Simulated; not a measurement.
# Br2Co, a composed functional: a self-consistent calculation at fixed positions

Program: an electronic-structure code (development build), plane waves with its own PAW datasets. The cell is a crystal's, with a point defect. It was generated, and needn't be a real material.

## Input

Lengths are in Å, energies in eV and positions fractional. Keys for the starting density, mixing and convergence are left out.

```yaml
crystal:
  lattice:
    - [3.852843, 0.026917, -0.074586]
    - [-1.903111, 3.160275, 0.008436]
    - [-0.122993, -0.054946, 6.015527]
  atoms:
    - { symbol: Br, position: [0.993214, 0.982456, 0.023628] }
    - { symbol: Br, position: [0.714932, 0.368443, 0.222019] }
    - { symbol: Co, position: [0.285684, 0.666674, 0.751169] }
kpoints:
  mp_grid: { grid: [5, 6, 3], shift: [0.0, 0.5, 0.0] }
magnetization:
  spin_polarized: false
scf:
  occupations: { method: gaussian, width: 0.1055 }
  lower_state_search: "off"
hamiltonian:
  pseudopotentials: { kind: paw }
  xc: { exchange: r2scan, correlation: pbesol }
basis:
  ecutwfc: 500
```

## Result

- Free energy: -10727.3931 eV per cell, -3575.7977 eV per atom (its zero depends on the PAW datasets)
- Energy extrapolated to zero smearing: -10727.3770 eV per cell
- Valence electrons: 31
- k-points at the start of the run: 45
- Spin: not polarised

Electrons near each atom are the smooth valence density's integral over a sphere (radii in Å: Br 1.40, Co 1.39). The spheres may overlap, only waves up to 11 Å⁻¹ are summed, and the values aren't ionic charges.

| Atom | Electrons |
|---|---|
| Br 1 | 6.34 |
| Br 2 | 6.34 |
| Co 3 | 15.92 |

Long-wave Fourier components of the smooth valence density, as the integral over the cell of the density times exp(-iG·r), in electrons:

| h k l | d, Å | Re | Im |
|---|---|---|---|
| 0 0 1 | 6.011 | 6.61 | 9.18 |
| 1 0 0 | 3.312 | -0.35 | -9.40 |
| 1 -1 0 | 3.272 | -8.25 | 5.97 |
| 0 1 0 | 3.173 | -5.54 | 9.17 |
| 0 0 2 | 3.006 | -12.6 | -1.24 |
| 1 0 -1 | 2.956 | -12.3 | 2.89 |
| 1 -1 -1 | 2.904 | 12.8 | 7.49 |
| 1 0 1 | 2.849 | 16.8 | -2.12 |
| 1 -1 1 | 2.845 | -8.31 | -8.27 |
| 0 1 -1 | 2.827 | 14.5 | 4.75 |
| 0 1 1 | 2.786 | -10.2 | -4.62 |
| 1 0 -2 | 2.275 | 3.23 | 9.56 |
| 1 -1 -2 | 2.241 | 10.3 | -6.04 |
| 0 1 -2 | 2.202 | 7.73 | -7.83 |

This state isn't known to be the ground state. Spin polarisation was switched off, and a magnetic state may lie much lower.
